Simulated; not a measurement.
# Bi2Cl4Cu2S2, r2SCAN: a self-consistent calculation at fixed positions

Program: an electronic-structure code (development build), plane waves with its own PAW datasets. The cell is strained, with displaced atoms. It was generated, and needn't be a real material.

## Input

Lengths are in Å, energies in eV and positions fractional. Keys for the starting density, mixing and convergence are left out.

```yaml
crystal:
  lattice:
    - [4.01982, 0.006278, 0.012257]
    - [1.999798, -6.461084, 0.012374]
    - [-0.026548, 0.008399, -8.741221]
  atoms:
    - { symbol: Bi, position: [0.309782, 0.422668, 0.749142] }
    - { symbol: Bi, position: [0.7223, 0.622137, 0.261775] }
    - { symbol: Cl, position: [0.381729, 0.278015, 0.444705] }
    - { symbol: Cl, position: [0.654065, 0.728849, 0.948619] }
    - { symbol: Cl, position: [0.632638, 0.728673, 0.565399] }
    - { symbol: Cl, position: [0.32582, 0.285505, 0.052318] }
    - { symbol: Cu, position: [0.999844, 0.993061, 0.504496] }
    - { symbol: Cu, position: [0.984134, 0.985676, 0.996383] }
    - { symbol: S, position: [0.907919, 0.143485, 0.744031] }
    - { symbol: S, position: [0.045136, 0.89031, 0.247988] }
kpoints:
  mp_grid: { grid: [5, 3, 2], shift: [0.0, 0.0, 0.0] }
magnetization:
  spin_polarized: false
scf:
  occupations: { method: cold, width: 0.0129 }
  lower_state_search: "off"
hamiltonian:
  pseudopotentials: { kind: paw }
  xc: r2scan
basis:
  ecutwfc: 500
```

## Result

- Free energy: -44237.1538 eV per cell, -4423.7154 eV per atom (its zero depends on the PAW datasets)
- Energy extrapolated to zero smearing: -44237.1538 eV per cell
- Valence electrons: 108
- k-points at the start of the run: 16
- Spin: not polarised

Electrons near each atom are the smooth valence density's integral over a sphere (radii in Å: Bi 1.40, Cl 1.28, Cu 1.40, S 1.32). The spheres may overlap, only waves up to 11 Å⁻¹ are summed, and the values aren't ionic charges.

| Atom | Electrons |
|---|---|
| Bi 1 | 12.55 |
| Bi 2 | 12.58 |
| Cl 3 | 6.19 |
| Cl 4 | 6.22 |
| Cl 5 | 6.21 |
| Cl 6 | 6.18 |
| Cu 7 | 18.36 |
| Cu 8 | 18.32 |
| S 9 | 5.36 |
| S 10 | 5.41 |

Long-wave Fourier components of the smooth valence density, as its integral over the cell times exp(-iG·r), in electrons:

| h k l | d, Å | Re | Im |
|---|---|---|---|
| 0 0 1 | 8.741 | -0.94 | 1.31 |
| 0 1 0 | 6.464 | 18.3 | 4.50 |
| 0 1 -1 | 5.202 | -11.9 | 2.13 |
| 0 1 1 | 5.193 | 12.5 | -0.91 |
| 0 0 2 | 4.370 | 19.5 | 0.33 |
| 1 0 0 | 3.842 | 22.0 | 3.09 |
| 1 1 0 | 3.835 | 19.6 | 5.86 |
| 0 1 -2 | 3.624 | 39.5 | 1.36 |
| 0 1 2 | 3.617 | 38.6 | -0.86 |
| 1 0 -1 | 3.524 | -8.51 | 1.96 |
| 1 1 -1 | 3.520 | 8.46 | -2.33 |
| 1 0 1 | 3.510 | 11.3 | -1.15 |
| 1 1 1 | 3.504 | -11.2 | 6.90 |
| 0 2 0 | 3.232 | 20.1 | 3.58 |

This state isn't known to be the ground state.
